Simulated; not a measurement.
# Cs4Sn2As4, a composed functional: a self-consistent calculation at fixed positions

Program: an electronic-structure code (development build), plane waves with its own PAW datasets. The cell is strained, with displaced atoms. It was generated, and needn't be a real material.

## Input

Lengths are in Å, energies in eV and positions fractional. Keys for the starting density, mixing and convergence are left out.

```yaml
crystal:
  lattice:
    - [0.000202, 0.000317, 7.099059]
    - [7.481478, -3.945771, 3.549566]
    - [7.482895, 3.94884, -3.54914]
  atoms:
    - { symbol: Cs, position: [0.327256, 0.012716, 0.692475] }
    - { symbol: Cs, position: [0.654629, 0.024391, 0.328203] }
    - { symbol: Cs, position: [0.161196, 0.690729, 0.025707] }
    - { symbol: Cs, position: [0.80444, 0.31235, 0.963066] }
    - { symbol: Sn, position: [0.241035, 0.50681, 0.503505] }
    - { symbol: Sn, position: [0.724618, 0.490895, 0.474875] }
    - { symbol: As, position: [0.319802, 0.757842, 0.401462] }
    - { symbol: As, position: [0.607347, 0.260565, 0.553817] }
    - { symbol: As, position: [0.196996, 0.420216, 0.767988] }
    - { symbol: As, position: [0.891269, 0.551321, 0.219935] }
kpoints:
  mp_grid: { grid: [4, 3, 3], shift: [0.5, 0.5, 0.5] }
magnetization:
  spin_polarized: false
scf:
  occupations: { method: fermi_dirac }
  lower_state_search: "off"
hamiltonian:
  pseudopotentials: { kind: paw }
  xc: { exchange: slater, correlation: lda }
basis:
  ecutwfc: 420
```

## Result

- Free energy: -52876.3047 eV per cell, -5287.6305 eV per atom (its zero depends on the PAW datasets)
- Energy extrapolated to zero smearing: -52876.2946 eV per cell
- Valence electrons: 124
- k-points at the start of the run: 18
- Spin: not polarised

Electrons near each atom are the smooth valence density's integral over a sphere (radii in Å: Cs 1.40, Sn 1.40, As 1.40). The spheres may overlap, only waves up to 11 Å⁻¹ are summed, and the values aren't ionic charges.

| Atom | Electrons |
|---|---|
| Cs 1 | 6.66 |
| Cs 2 | 6.66 |
| Cs 3 | 6.68 |
| Cs 4 | 6.67 |
| Sn 5 | 12.56 |
| Sn 6 | 12.25 |
| As 7 | 14.08 |
| As 8 | 14.19 |
| As 9 | 13.99 |
| As 10 | 13.93 |

Long-wave Fourier components of the smooth valence density, as its integral over the cell times exp(-iG·r), in electrons:

| h k l | d, Å | Re | Im |
|---|---|---|---|
| 0 1 1 | 7.482 | 36.1 | 4.98 |
| 0 0 1 | 6.984 | -36.8 | -4.08 |
| 0 1 0 | 6.981 | -41.6 | -4.01 |
| 1 1 0 | 6.414 | 3.32 | 9.62 |
| 1 0 -1 | 6.414 | 5.66 | 8.01 |
| 1 0 0 | 5.279 | -3.50 | -7.68 |
| 1 1 -1 | 5.279 | -2.30 | -2.20 |
| 1 1 1 | 4.314 | -24.5 | -5.85 |
| 1 0 -2 | 4.314 | -22.8 | 10.1 |
| 1 -1 -1 | 4.313 | 17.8 | -9.57 |
| 1 2 0 | 4.313 | 21.9 | -1.12 |
| 0 1 2 | 4.218 | -21.1 | -1.75 |
| 0 2 1 | 4.216 | -26.1 | -3.09 |
| 1 2 1 | 4.082 | 8.77 | -3.79 |

This state isn't known to be the ground state.
